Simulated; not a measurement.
# Na18Al6P12, a composed functional: a self-consistent calculation at fixed positions

Program: an electronic-structure code (development build), plane waves with its own PAW datasets. The cell is a slab in vacuum. It was generated, and needn't be a real material.

## Input

Lengths are in Å, energies in eV and positions fractional. Keys for the starting density, mixing and convergence are left out.

```yaml
crystal:
  lattice:
    - [12.335381, 0.0, 0.0]
    - [-1.500449, 5.993352, 0.0]
    - [0.0, 0.0, 27.82402596]
  atoms:
    - { symbol: Na, position: [0.379651, 0.450514, 0.40573404] }
    - { symbol: Na, position: [0.848792, 0.666619, 0.542576] }
    - { symbol: Na, position: [0.334303, 0.907197, 0.67832857] }
    - { symbol: Na, position: [0.383316, 0.972239, 0.40677797] }
    - { symbol: Na, position: [0.858999, 0.1711, 0.54195999] }
    - { symbol: Na, position: [0.324797, 0.389454, 0.67428924] }
    - { symbol: Al, position: [0.147226, 0.305888, 0.34237281] }
    - { symbol: Al, position: [0.619927, 0.541326, 0.4706643] }
    - { symbol: Al, position: [0.080148, 0.7738, 0.60607673] }
    - { symbol: Al, position: [0.155468, 0.838711, 0.3323121] }
    - { symbol: Al, position: [0.611833, 0.049796, 0.47098327] }
    - { symbol: Al, position: [0.103345, 0.276297, 0.6102587] }
    - { symbol: P, position: [0.317066, 0.153565, 0.32042609] }
    - { symbol: P, position: [0.762974, 0.370139, 0.45715832] }
    - { symbol: P, position: [0.233727, 0.632335, 0.59514765] }
    - { symbol: P, position: [0.005112, 0.00142, 0.35448062] }
    - { symbol: P, position: [0.480407, 0.235752, 0.4902951] }
    - { symbol: P, position: [0.949799, 0.428116, 0.62441439] }
    - { symbol: P, position: [0.18037, 0.564572, 0.40350277] }
    - { symbol: P, position: [0.647916, 0.813305, 0.54021463] }
    - { symbol: P, position: [0.124912, 0.055597, 0.68467441] }
    - { symbol: P, position: [0.585645, 0.772406, 0.40494796] }
    - { symbol: P, position: [0.055812, 0.026494, 0.5388384] }
    - { symbol: P, position: [0.52349, 0.227918, 0.67697507] }
    - { symbol: Na, position: [0.931794, 0.467439, 0.39038396] }
    - { symbol: Na, position: [0.418782, 0.6969, 0.52853395] }
    - { symbol: Na, position: [0.888503, 0.951137, 0.66408903] }
    - { symbol: Na, position: [0.82048, 0.882373, 0.41920397] }
    - { symbol: Na, position: [0.293268, 0.141757, 0.5543515] }
    - { symbol: Na, position: [0.773554, 0.355939, 0.69450862] }
    - { symbol: Na, position: [0.627068, 0.316078, 0.36661115] }
    - { symbol: Na, position: [0.120683, 0.568496, 0.50830438] }
    - { symbol: Na, position: [0.592308, 0.775679, 0.63269133] }
    - { symbol: Na, position: [0.664007, 0.822489, 0.30549138] }
    - { symbol: Na, position: [0.137545, 0.072268, 0.43999234] }
    - { symbol: Na, position: [0.599516, 0.280813, 0.57731158] }
kpoints:
  mp_grid: { grid: [2, 3, 1], shift: [0.0, 0.5, 0.0] }
magnetization:
  spin_polarized: false
scf:
  occupations: { method: fermi_dirac, width: 0.1145 }
  lower_state_search: "off"
hamiltonian:
  pseudopotentials: { kind: paw }
  xc: { exchange: r2scan, correlation: pbe }
efield:
  axis: 3
  dipole_correction: true
  amplitude: -0.093
basis:
  ecutwfc: 500
```

## Result

- Free energy: -39162.6467 eV per cell, -1087.8513 eV per atom (its zero depends on the PAW datasets)
- Energy extrapolated to zero smearing: -39162.4481 eV per cell
- Valence electrons: 240
- k-points at the start of the run: 4
- Spin: not polarised

Electrons near each atom are the smooth valence density's integral over a sphere (radii in Å: Na 1.40, Al 1.40, P 1.39). The spheres may overlap, only waves up to 11 Å⁻¹ are summed, and the values aren't ionic charges.

| Atom | Electrons |
|---|---|
| Na 1 | 8.33 |
| Na 2 | 8.28 |
| Na 3 | 8.28 |
| Na 4 | 8.29 |
| Na 5 | 8.31 |
| Na 6 | 8.27 |
| Al 7 | 2.16 |
| Al 8 | 2.35 |
| Al 9 | 2.14 |
| Al 10 | 1.91 |
| Al 11 | 2.25 |
| Al 12 | 2.18 |
| P 13 | 4.34 |
| P 14 | 4.64 |
| P 15 | 4.63 |
| P 16 | 4.56 |
| P 17 | 4.72 |
| P 18 | 4.57 |
| P 19 | 4.51 |
| P 20 | 4.54 |
| P 21 | 4.32 |
| P 22 | 4.56 |
| P 23 | 4.52 |
| P 24 | 4.18 |
| Na 25 | 8.23 |
| Na 26 | 8.25 |
| Na 27 | 8.18 |
| Na 28 | 8.23 |
| Na 29 | 8.23 |
| Na 30 | 8.19 |
| Na 31 | 8.17 |
| Na 32 | 8.24 |
| Na 33 | 8.22 |
| Na 34 | 8.12 |
| Na 35 | 8.24 |
| Na 36 | 8.24 |

Long-wave Fourier components of the smooth valence density, as the integral over the cell of the density times exp(-iG·r), in electrons:

| h k l | d, Å | Re | Im |
|---|---|---|---|
| 0 0 1 | 27.824 | -178 | 14.2 |
| 0 0 2 | 13.912 | 49.5 | -8.64 |
| 1 0 0 | 11.966 | -8.55 | 0.57 |
| 1 0 1 | 10.993 | 6.25 | 1.25 |
| 1 0 -1 | 10.993 | 2.06 | -1.48 |
| 0 0 3 | 9.275 | 36.6 | -10.2 |
| 1 0 2 | 9.072 | 3.89 | -1.54 |
| 1 0 -2 | 9.072 | 4.00 | 0.81 |
| 1 0 3 | 7.331 | -12.3 | 0.30 |
| 1 0 -3 | 7.331 | -1.67 | -0.75 |
| 0 0 4 | 6.956 | -36.5 | 16.0 |
| 1 0 4 | 6.014 | 12.0 | -0.44 |
| 1 0 -4 | 6.014 | -5.28 | 2.38 |
| 0 1 0 | 5.993 | 8.61 | -7.62 |

This state isn't known to be the ground state.
